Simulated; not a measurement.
# CoCr, PBE with spin-orbit coupling: a self-consistent calculation at fixed positions

Program: an electronic-structure code (development build), plane waves with its own PAW datasets. The cell is a known structure type with other elements put in, at an estimated volume. It was generated, and needn't be a real material.

## Input

Lengths are in Å, energies in eV and positions fractional. Keys for the starting density, mixing and convergence are left out.

```yaml
crystal:
  lattice:
    - [2.95037792, 0.0, 0.0]
    - [0.0, 2.95037792, 0.0]
    - [0.0, 0.0, 2.95037792]
  atoms:
    - { symbol: Co, position: [0.0, 0.0, 0.0], spin: 2.83, spin_axis: [-0.40683, 0.76287, 0.50251] }
    - { symbol: Cr, position: [0.5, 0.5, 0.5], spin: 2.83, spin_axis: [-0.73469, -0.60015, 0.31631] }
kpoints:
  mp_grid: { grid: [6, 6, 6], shift: [0.0, 0.0, 0.0] }
magnetization:
  noncollinear: true
  spin_orbit: true
scf:
  occupations: { method: fermi_dirac, width: 0.0464 }
hamiltonian:
  pseudopotentials: { kind: paw_fr }
  xc: pbe
basis:
  ecutwfc: 420
```

## Result

The moments were held by a constraint that the input above leaves out: spin_locking {"lock_directions": true}.

- Free energy: -8503.6653 eV per cell, -4251.8327 eV per atom (its zero depends on the PAW datasets)
- Energy extrapolated to zero smearing: -8503.6609 eV per cell
- Valence electrons: 31
- k-points at the start of the run: 112
- Spin: spinor wavefunctions
- Total spin moment of the cell: about (-2.1, -0.3, 1.4) μB

Electrons near each atom are the smooth valence density's integral over a sphere (radii in Å: Co 1.39, Cr 1.40). The spheres may overlap, only waves up to 11 Å⁻¹ are summed, and the values aren't ionic charges. The spin moments are the program's own, under a smooth weight round each atom that overlaps its neighbours', so an atom can show some of a neighbour's spin and they needn't add up to the total.

| Atom | Electrons | Spin moment (x, y, z), μB |
|---|---|---|
| Co 1 | 16.79 | -0.59, 0.96, 0.69 |
| Cr 2 | 13.58 | -1.43, -1.16, 0.62 |

Long-wave Fourier components of the smooth valence density, as the integral over the cell of the density times exp(-iG·r), in electrons:

| h k l | d, Å | Re | Im |
|---|---|---|---|
| 0 0 1 | 2.950 | 3.22 | 0.00 |
| 0 1 0 | 2.950 | 3.22 | 0.00 |
| 1 0 0 | 2.950 | 3.22 | 0.00 |
| 0 1 1 | 2.086 | 16.7 | 0.00 |
| 0 1 -1 | 2.086 | 16.7 | 0.00 |
| 1 0 1 | 2.086 | 16.7 | 0.00 |
| 1 0 -1 | 2.086 | 16.7 | 0.00 |
| 1 1 0 | 2.086 | 16.7 | 0.00 |
| 1 -1 0 | 2.086 | 16.7 | 0.00 |
| 1 1 1 | 1.703 | 2.73 | 0.00 |
| 1 1 -1 | 1.703 | 2.73 | 0.00 |
| 1 -1 1 | 1.703 | 2.73 | 0.00 |
| 1 -1 -1 | 1.703 | 2.73 | 0.00 |
| 0 0 2 | 1.475 | 11.3 | 0.00 |
